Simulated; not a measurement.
# SnTl2As2Se5, PBE: a self-consistent calculation at fixed positions

Program: an electronic-structure code (development build), plane waves with its own PAW datasets. The cell is a crystal's, with a point defect. It was generated, and needn't be a real material.

## Input

Lengths are in Å, energies in eV and positions fractional. Keys for the starting density, mixing and convergence are left out.

```yaml
crystal:
  lattice:
    - [6.973208, 0.00067, -0.030476]
    - [-3.486024, 5.993215, 0.025584]
    - [-0.032684, 0.012812, 7.504301]
  atoms:
    - { symbol: Sn, position: [0.010993, 0.014769, 0.024771] }
    - { symbol: Tl, position: [0.361549, 0.668933, 0.370992] }
    - { symbol: Tl, position: [0.642808, 0.323781, 0.620388] }
    - { symbol: As, position: [0.294971, 0.654863, 0.919187] }
    - { symbol: As, position: [0.682054, 0.348188, 0.098775] }
    - { symbol: Se, position: [0.196455, 0.312116, 0.756034] }
    - { symbol: Se, position: [0.659224, 0.85388, 0.752936] }
    - { symbol: Se, position: [0.135838, 0.784391, 0.769399] }
    - { symbol: Se, position: [0.802206, 0.6869, 0.246694] }
    - { symbol: Se, position: [0.888833, 0.199759, 0.237461] }
kpoints:
  mp_grid: { grid: [3, 3, 3], shift: [0.0, 0.0, 0.0] }
magnetization:
  spin_polarized: false
scf:
  occupations: { method: fermi_dirac }
  lower_state_search: "off"
hamiltonian:
  pseudopotentials: { kind: paw }
  xc: pbe
basis:
  ecutwfc: 420
```

## Result

- Free energy: -65970.7559 eV per cell, -6597.0756 eV per atom (its zero depends on the PAW datasets)
- Energy extrapolated to zero smearing: -65970.7301 eV per cell
- Valence electrons: 150
- k-points at the start of the run: 14
- Spin: not polarised

Electrons near each atom are the smooth valence density's integral over a sphere (radii in Å: Sn 1.40, Tl 1.40, As 1.40, Se 1.40). The spheres may overlap, only waves up to 11 Å⁻¹ are summed, and the values aren't ionic charges.

| Atom | Electrons |
|---|---|
| Sn 1 | 12.24 |
| Tl 2 | 11.12 |
| Tl 3 | 11.11 |
| As 4 | 14.33 |
| As 5 | 13.93 |
| Se 6 | 14.96 |
| Se 7 | 14.89 |
| Se 8 | 15.28 |
| Se 9 | 15.05 |
| Se 10 | 15.09 |

Long-wave Fourier components of the smooth valence density, as its integral over the cell times exp(-iG·r), in electrons:

| h k l | d, Å | Re | Im |
|---|---|---|---|
| 0 0 1 | 7.504 | 23.6 | 11.3 |
| 1 0 0 | 6.028 | 11.0 | 9.38 |
| 1 -1 0 | 6.027 | 0.79 | 14.7 |
| 0 1 0 | 5.994 | -8.24 | 10.5 |
| 1 -1 -1 | 4.720 | 8.88 | 0.61 |
| 1 0 -1 | 4.713 | -20.3 | 5.72 |
| 0 1 1 | 4.691 | -4.96 | 7.33 |
| 1 0 1 | 4.686 | 48.4 | -11.6 |
| 1 -1 1 | 4.678 | -2.22 | -0.48 |
| 0 1 -1 | 4.675 | 16.1 | -5.77 |
| 0 0 2 | 3.752 | -42.3 | -2.10 |
| 2 -1 0 | 3.486 | 31.8 | 4.21 |
| 1 1 0 | 3.467 | 30.3 | 0.29 |
| 1 -2 0 | 3.466 | 13.7 | 9.76 |

This state isn't known to be the ground state.
